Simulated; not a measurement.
# Ag2Be4, PBE: a self-consistent calculation at fixed positions

Program: an electronic-structure code (development build), plane waves with its own PAW datasets. The cell is strained, with displaced atoms. It was generated, and needn't be a real material.

## Input

Lengths are in Å, energies in eV and positions fractional. Keys for the starting density, mixing and convergence are left out.

```yaml
crystal:
  lattice:
    - [0.066701, 3.205575, 3.105817]
    - [3.129781, -0.050805, 3.223323]
    - [3.081485, 3.274785, -0.002509]
  atoms:
    - { symbol: Ag, position: [0.988679, 0.010921, 0.020491] }
    - { symbol: Ag, position: [0.269133, 0.253138, 0.232276] }
    - { symbol: Be, position: [0.626571, 0.632552, 0.606834] }
    - { symbol: Be, position: [0.10041, 0.635633, 0.626367] }
    - { symbol: Be, position: [0.617486, 0.620491, 0.150756] }
    - { symbol: Be, position: [0.617045, 0.126808, 0.631454] }
kpoints:
  mp_grid: { grid: [5, 5, 5], shift: [0.5, 0.5, 0.5] }
magnetization:
  spin_polarized: false
scf:
  occupations: { method: fermi_dirac, width: 0.0166 }
  lower_state_search: "off"
hamiltonian:
  pseudopotentials: { kind: paw }
  xc: pbe
basis:
  ecutwfc: 420
```

## Result

- Free energy: -15551.6778 eV per cell, -2591.9463 eV per atom (its zero depends on the PAW datasets)
- Energy extrapolated to zero smearing: -15551.6773 eV per cell
- Valence electrons: 46
- k-points at the start of the run: 63
- Spin: not polarised

Electrons near each atom are the smooth valence density's integral over a sphere (radii in Å: Ag 1.40, Be 1.31). The spheres may overlap, only waves up to 11 Å⁻¹ are summed, and the values aren't ionic charges.

| Atom | Electrons |
|---|---|
| Ag 1 | 18.39 |
| Ag 2 | 18.39 |
| Be 3 | 2.18 |
| Be 4 | 2.18 |
| Be 5 | 2.20 |
| Be 6 | 2.18 |

Long-wave Fourier components of the smooth valence density, as its integral over the cell times exp(-iG·r), in electrons:

| h k l | d, Å | Re | Im |
|---|---|---|---|
| 0 1 0 | 3.737 | 12.8 | -14.0 |
| 1 1 1 | 3.663 | 13.2 | 11.2 |
| 0 0 1 | 3.658 | 14.3 | -14.8 |
| 1 0 0 | 3.557 | 11.1 | -11.6 |
| 1 0 1 | 3.264 | 0.05 | -0.65 |
| 1 1 0 | 3.163 | 0.05 | 1.86 |
| 0 1 1 | 3.071 | -0.07 | -3.70 |
| 0 1 -1 | 2.315 | 19.9 | -0.83 |
| 1 2 1 | 2.245 | 19.1 | -2.35 |
| 1 1 2 | 2.244 | 18.9 | -1.60 |
| 2 1 1 | 2.230 | 19.0 | -1.99 |
| 1 -1 0 | 2.229 | 19.0 | 0.33 |
| 1 0 -1 | 2.163 | 18.0 | -0.36 |
| 1 -1 1 | 1.975 | 8.24 | -8.08 |

This state isn't known to be the ground state.
